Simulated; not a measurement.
# Ca2Bi4, PBE: a self-consistent calculation at fixed positions

Program: an electronic-structure code (development build), plane waves with its own PAW datasets. The cell matches entry 7226121 of the Crystallography Open Database, at 0.997 times its volume per atom.

## Input

Lengths are in Å, energies in eV and positions fractional. Keys for the starting density, mixing and convergence are left out.

```yaml
crystal:
  lattice:
    - [4.692755, 0.0, 0.0]
    - [2.346377, -8.526786, 0.0]
    - [0.0, 0.0, -4.608531]
  atoms:
    - { symbol: Ca, position: [0.0974, 0.8052, 0.75] }
    - { symbol: Ca, position: [0.9026, 0.1948, 0.25] }
    - { symbol: Bi, position: [0.4342, 0.1316, 0.75] }
    - { symbol: Bi, position: [0.5658, 0.8684, 0.25] }
    - { symbol: Bi, position: [0.7449, 0.5102, 0.75] }
    - { symbol: Bi, position: [0.2551, 0.4898, 0.25] }
kpoints:
  mp_grid: { grid: [4, 2, 4], shift: [0.0, 0.5, 0.5] }
magnetization:
  spin_polarized: false
scf:
  occupations: { method: methfessel_paxton, width: 0.2049 }
  lower_state_search: "off"
hamiltonian:
  pseudopotentials: { kind: paw }
  xc: pbe
basis:
  ecutwfc: 420
```

## Result

- Free energy: -53223.1433 eV per cell, -8870.5239 eV per atom (its zero depends on the PAW datasets)
- Energy extrapolated to zero smearing: -53223.1412 eV per cell
- Valence electrons: 80
- k-points at the start of the run: 8
- Spin: not polarised

Electrons near each atom are the smooth valence density's integral over a sphere (radii in Å: Ca 1.40, Bi 1.40). The spheres may overlap, only waves up to 11 Å⁻¹ are summed, and the values aren't ionic charges.

| Atom | Electrons |
|---|---|
| Ca 1 | 8.42 |
| Ca 2 | 8.42 |
| Bi 3 | 12.87 |
| Bi 4 | 12.87 |
| Bi 5 | 12.83 |
| Bi 6 | 12.83 |

Long-wave Fourier components of the smooth valence density, as the integral over the cell of the density times exp(-iG·r), in electrons:

| h k l | d, Å | Re | Im |
|---|---|---|---|
| 0 1 0 | 8.527 | -2.63 | 0.00 |
| 1 0 0 | 4.525 | -8.89 | 0.00 |
| 1 1 0 | 4.525 | -8.89 | 0.00 |
| 0 2 0 | 4.263 | 8.32 | 0.00 |
| 0 1 1 | 4.054 | 0.88 | 0.00 |
| 0 1 -1 | 4.054 | -0.88 | 0.00 |
| 1 2 0 | 3.619 | -7.67 | 0.00 |
| 1 -1 0 | 3.619 | -7.68 | 0.00 |
| 1 0 1 | 3.229 | -3.46 | 0.00 |
| 1 0 -1 | 3.229 | 3.46 | 0.00 |
| 1 1 1 | 3.229 | 3.46 | 0.00 |
| 1 1 -1 | 3.229 | -3.46 | 0.00 |
| 0 2 1 | 3.130 | 11.3 | 0.00 |
| 0 2 -1 | 3.130 | -11.3 | 0.00 |

This state isn't known to be the ground state.
